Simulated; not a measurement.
# Nb4P4Sb, r2SCAN with spin-orbit coupling: a self-consistent calculation at fixed positions

Program: an electronic-structure code (development build), plane waves with its own PAW datasets. The cell is a crystal's, with a point defect. It was generated, and needn't be a real material.

## Input

Lengths are in Å, energies in eV and positions fractional. Keys for the starting density, mixing and convergence are left out.

```yaml
crystal:
  lattice:
    - [-0.059786, 7.189655, 0.006081]
    - [3.558924, -0.029893, 0.012885]
    - [1.742465, 1.777264, -5.954975]
  atoms:
    - { symbol: Nb, position: [0.000296, 0.020925, 0.997111] }
    - { symbol: Nb, position: [0.489367, 0.964824, 0.964424] }
    - { symbol: Nb, position: [0.390998, 0.23733, 0.483357] }
    - { symbol: Nb, position: [0.868006, 0.258956, 0.504121] }
    - { symbol: P, position: [0.243335, 0.467781, 0.980157] }
    - { symbol: P, position: [0.776219, 0.45495, 0.966883] }
    - { symbol: P, position: [0.157201, 0.745912, 0.514733] }
    - { symbol: P, position: [0.62506, 0.795176, 0.485822] }
    - { symbol: Sb, position: [0.664506, 0.639891, 0.21718] }
kpoints:
  mp_grid: { grid: [3, 5, 3], shift: [0.0, 0.0, 0.0] }
magnetization:
  noncollinear: true
  spin_orbit: true
scf:
  occupations: { method: fermi_dirac }
hamiltonian:
  pseudopotentials: { kind: paw_fr }
  xc: r2scan
basis:
  ecutwfc: 500
```

## Result

- Free energy: -27744.6778 eV per cell, -3082.7420 eV per atom (its zero depends on the PAW datasets)
- Energy extrapolated to zero smearing: -27744.5867 eV per cell
- Valence electrons: 87
- k-points at the start of the run: 23
- Spin: spinor wavefunctions, with every site's spin moment under 0.01 μB

Electrons near each atom are the smooth valence density's integral over a sphere (radii in Å: Nb 1.40, P 1.39, Sb 1.40). The spheres may overlap, only waves up to 11 Å⁻¹ are summed, and the values aren't ionic charges.

| Atom | Electrons |
|---|---|
| Nb 1 | 11.68 |
| Nb 2 | 11.53 |
| Nb 3 | 11.83 |
| Nb 4 | 11.27 |
| P 5 | 4.86 |
| P 6 | 5.95 |
| P 7 | 4.70 |
| P 8 | 5.99 |
| Sb 9 | 15.09 |

Long-wave Fourier components of the smooth valence density, as its integral over the cell times exp(-iG·r), in electrons:

| h k l | d, Å | Re | Im |
|---|---|---|---|
| 1 0 0 | 6.886 | -7.71 | 11.2 |
| 0 0 1 | 5.963 | 2.35 | -9.53 |
| 1 0 1 | 5.327 | 11.2 | 6.39 |
| 1 0 -1 | 3.978 | -7.56 | -4.26 |
| 2 0 0 | 3.443 | 6.24 | 3.84 |
| 2 0 1 | 3.440 | 1.67 | -5.66 |
| 0 1 0 | 3.417 | 5.32 | -3.83 |
| 0 1 1 | 3.403 | 15.1 | 19.0 |
| 1 -1 0 | 3.184 | 6.48 | 0.13 |
| 1 1 1 | 3.138 | -7.74 | -2.51 |
| 1 0 2 | 3.077 | 8.09 | -9.64 |
| 0 0 2 | 2.981 | 24.9 | 1.82 |
| 1 -1 -1 | 2.971 | 5.40 | 13.2 |
| 1 1 0 | 2.950 | -3.05 | -11.0 |

This state isn't known to be the ground state.
